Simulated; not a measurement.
# Re2O4, r2SCAN: a self-consistent calculation at fixed positions

Program: an electronic-structure code (development build), plane waves with its own PAW datasets. The cell is a known structure type with other elements put in, at an estimated volume. It was generated, and needn't be a real material.

## Input

Lengths are in Å, energies in eV and positions fractional. Keys for the starting density, mixing and convergence are left out.

```yaml
crystal:
  lattice:
    - [4.60139579, 0.0, 0.0]
    - [0.0, 2.96037381, 0.0]
    - [-0.14727346, 0.0, 4.71244772]
  atoms:
    - { symbol: Re, position: [0.0, 0.0, 0.0] }
    - { symbol: O, position: [0.761, 0.5, 0.206] }
    - { symbol: O, position: [0.239, 0.5, 0.794] }
    - { symbol: O, position: [0.726, 0.0, 0.704] }
    - { symbol: O, position: [0.274, 0.0, 0.296] }
    - { symbol: Re, position: [0.5, 0.5, 0.5] }
kpoints:
  mp_grid: { grid: [4, 6, 4], shift: [0.5, 0.0, 0.5] }
magnetization:
  spin_polarized: false
scf:
  occupations: { method: fermi_dirac }
  lower_state_search: "off"
hamiltonian:
  pseudopotentials: { kind: paw }
  xc: r2scan
basis:
  ecutwfc: 500
```

## Result

- Free energy: -24033.4808 eV per cell, -4005.5801 eV per atom (its zero depends on the PAW datasets)
- Energy extrapolated to zero smearing: -24033.4145 eV per cell
- Valence electrons: 54
- k-points at the start of the run: 32
- Spin: not polarised

Electrons near each atom are the smooth valence density's integral over a sphere (radii in Å: Re 1.40, O 0.95). The spheres may overlap, only waves up to 11 Å⁻¹ are summed, and the values aren't ionic charges.

| Atom | Electrons |
|---|---|
| Re 1 | 14.34 |
| O 2 | 5.84 |
| O 3 | 5.84 |
| O 4 | 5.90 |
| O 5 | 5.90 |
| Re 6 | 14.51 |

Long-wave Fourier components of the smooth valence density, as the integral over the cell of the density times exp(-iG·r), in electrons:

| h k l | d, Å | Re | Im |
|---|---|---|---|
| 0 0 1 | 4.712 | -0.11 | 0.00 |
| 1 0 0 | 4.599 | -0.85 | 0.00 |
| 1 0 -1 | 3.344 | 18.4 | 0.00 |
| 1 0 1 | 3.241 | 18.1 | 0.00 |
| 0 1 1 | 2.507 | 8.83 | 0.00 |
| 0 1 -1 | 2.507 | 8.83 | 0.00 |
| 1 1 0 | 2.489 | 11.4 | 0.00 |
| 1 -1 0 | 2.489 | 11.4 | 0.00 |
| 0 0 2 | 2.356 | -0.22 | 0.00 |
| 2 0 0 | 2.300 | -2.16 | 0.00 |
| 1 1 -1 | 2.217 | 13.3 | 0.00 |
| 1 -1 -1 | 2.217 | 13.3 | 0.00 |
| 1 1 1 | 2.186 | -12.7 | 0.00 |
| 1 -1 1 | 2.186 | -12.7 | 0.00 |

This state isn't known to be the ground state.
